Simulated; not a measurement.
# C4B4O2, PBE: a self-consistent calculation at fixed positions

Program: an electronic-structure code (development build), plane waves with its own PAW datasets. The cell is a known structure type with other elements put in, then strained and with its atoms displaced. It was generated, and needn't be a real material.

## Input

Lengths are in Å, energies in eV and positions fractional. Keys for the starting density, mixing and convergence are left out.

```yaml
crystal:
  lattice:
    - [4.59827, 0.047457, 0.030462]
    - [0.047457, 4.622643, -0.008207]
    - [0.020415, -0.0055, 3.195506]
  atoms:
    - { symbol: C, position: [0.157692, 0.66645, 0.487146] }
    - { symbol: C, position: [0.339789, 0.166452, 0.517542] }
    - { symbol: C, position: [0.866751, 0.348153, 0.48703] }
    - { symbol: C, position: [0.665816, 0.854518, 0.507223] }
    - { symbol: B, position: [0.370834, 0.849572, 0.53542] }
    - { symbol: B, position: [0.133515, 0.341841, 0.469287] }
    - { symbol: B, position: [0.660787, 0.145993, 0.495171] }
    - { symbol: B, position: [0.857638, 0.632458, 0.509333] }
    - { symbol: O, position: [0.974614, 0.001898, 0.969141] }
    - { symbol: O, position: [0.500157, 0.503885, 0.971895] }
kpoints:
  mp_grid: { grid: [4, 4, 6], shift: [0.0, 0.0, 0.0] }
magnetization:
  spin_polarized: false
scf:
  occupations: { method: gaussian, width: 0.1528 }
  lower_state_search: "off"
hamiltonian:
  pseudopotentials: { kind: paw }
  xc: pbe
basis:
  ecutwfc: 420
```

## Result

- Free energy: -2734.9604 eV per cell, -273.4960 eV per atom (its zero depends on the PAW datasets)
- Energy extrapolated to zero smearing: -2734.9286 eV per cell
- Valence electrons: 40
- k-points at the start of the run: 52
- Spin: not polarised

Electrons near each atom are the smooth valence density's integral over a sphere (radii in Å: C 1.06, B 1.15, O 0.95). The spheres may overlap, only waves up to 11 Å⁻¹ are summed, and the values aren't ionic charges.

| Atom | Electrons |
|---|---|
| C 1 | 4.60 |
| C 2 | 4.69 |
| C 3 | 5.20 |
| C 4 | 4.91 |
| B 5 | 4.83 |
| B 6 | 5.33 |
| B 7 | 4.80 |
| B 8 | 5.13 |
| O 9 | 5.33 |
| O 10 | 5.32 |

Long-wave Fourier components of the smooth valence density, as its integral over the cell times exp(-iG·r), in electrons:

| h k l | d, Å | Re | Im |
|---|---|---|---|
| 0 1 0 | 4.622 | 0.01 | -0.25 |
| 1 0 0 | 4.597 | 0.71 | 1.03 |
| 1 1 0 | 3.294 | 3.37 | 0.18 |
| 1 -1 0 | 3.226 | 3.67 | 1.50 |
| 0 0 1 | 3.195 | -7.74 | 1.66 |
| 1 0 1 | 2.640 | -0.61 | -0.19 |
| 0 1 -1 | 2.633 | 0.34 | -0.34 |
| 0 1 1 | 2.624 | -0.38 | 0.90 |
| 1 0 -1 | 2.608 | -0.59 | 0.93 |
| 0 2 0 | 2.311 | 3.21 | 0.13 |
| 1 1 1 | 2.301 | 10.5 | 1.75 |
| 2 0 0 | 2.299 | 3.68 | 1.41 |
| 1 1 -1 | 2.286 | 10.3 | -0.36 |
| 1 -1 1 | 2.284 | 10.3 | 1.66 |

This state isn't known to be the ground state.
